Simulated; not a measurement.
# AuNaNb4O8, PBE: a self-consistent calculation at fixed positions

Program: an electronic-structure code (development build), plane waves with its own PAW datasets. The cell is a slab in vacuum. It was generated, and needn't be a real material.

## Input

Lengths are in Å, energies in eV and positions fractional. Keys for the starting density, mixing and convergence are left out.

```yaml
crystal:
  lattice:
    - [5.123834, 0.0, 0.0]
    - [1.932083, 7.126258, 0.0]
    - [0.0, 0.0, 21.53591487]
  atoms:
    - { symbol: Au, position: [0.873132, 0.227944, 0.59780496] }
    - { symbol: Na, position: [0.449868, 0.117774, 0.49563713] }
    - { symbol: Nb, position: [0.042249, 0.901573, 0.51780242] }
    - { symbol: Nb, position: [0.617192, 0.778161, 0.40219504] }
    - { symbol: Nb, position: [0.857195, 0.306125, 0.46750956] }
    - { symbol: Nb, position: [0.243136, 0.459841, 0.57817256] }
    - { symbol: O, position: [0.320591, 0.371168, 0.45676905] }
    - { symbol: O, position: [0.589309, 0.827193, 0.51902987] }
    - { symbol: O, position: [0.233209, 0.541671, 0.4437547] }
    - { symbol: O, position: [0.624205, 0.701787, 0.54461031] }
    - { symbol: O, position: [0.204623, 0.043593, 0.43540126] }
    - { symbol: O, position: [0.731512, 0.054054, 0.43327662] }
    - { symbol: O, position: [0.650945, 0.189379, 0.5507896] }
    - { symbol: O, position: [0.160431, 0.191887, 0.54876872] }
kpoints:
  mp_grid: { grid: [4, 3, 1], shift: [0.5, 0.0, 0.0] }
magnetization:
  spin_polarized: false
scf:
  occupations: { method: fermi_dirac }
hamiltonian:
  pseudopotentials: { kind: paw }
  xc: pbe
basis:
  ecutwfc: 420
efield:
  axis: 3
  dipole_correction: true
```

## Result

- Free energy: -37349.3063 eV per cell, -2667.8076 eV per atom (its zero depends on the PAW datasets)
- Energy extrapolated to zero smearing: -37348.9984 eV per cell
- Valence electrons: 128
- k-points at the start of the run: 6
- Spin: not polarised

Electrons near each atom are the smooth valence density's integral over a sphere (radii in Å: Au 1.40, Na 1.40, Nb 1.40, O 0.95). The spheres may overlap, only waves up to 11 Å⁻¹ are summed, and the values aren't ionic charges.

| Atom | Electrons |
|---|---|
| Au 1 | 19.36 |
| Na 2 | 10.62 |
| Nb 3 | 10.96 |
| Nb 4 | 10.84 |
| Nb 5 | 10.97 |
| Nb 6 | 10.96 |
| O 7 | 5.99 |
| O 8 | 6.69 |
| O 9 | 5.92 |
| O 10 | 6.64 |
| O 11 | 5.52 |
| O 12 | 5.54 |
| O 13 | 6.12 |
| O 14 | 5.86 |

Long-wave Fourier components of the smooth valence density, as its integral over the cell times exp(-iG·r), in electrons:

| h k l | d, Å | Re | Im |
|---|---|---|---|
| 0 0 1 | 21.536 | -116 | 5.68 |
| 0 0 2 | 10.768 | 86.3 | -9.00 |
| 0 0 3 | 7.179 | -47.9 | 8.77 |
| 0 1 0 | 7.126 | 11.7 | -25.0 |
| 0 1 1 | 6.766 | 2.00 | 18.9 |
| 0 1 -1 | 6.766 | -25.0 | 26.1 |
| 0 1 2 | 5.943 | -9.25 | -10.2 |
| 0 1 -2 | 5.943 | 31.4 | -21.4 |
| 0 0 4 | 5.384 | 13.0 | -5.50 |
| 0 1 3 | 5.057 | 6.69 | 2.12 |
| 0 1 -3 | 5.057 | -27.7 | 12.1 |
| 1 0 0 | 4.945 | 2.91 | 6.98 |
| 1 0 1 | 4.820 | -2.85 | 3.94 |
| 1 0 -1 | 4.820 | -1.25 | -13.8 |

This state isn't known to be the ground state.
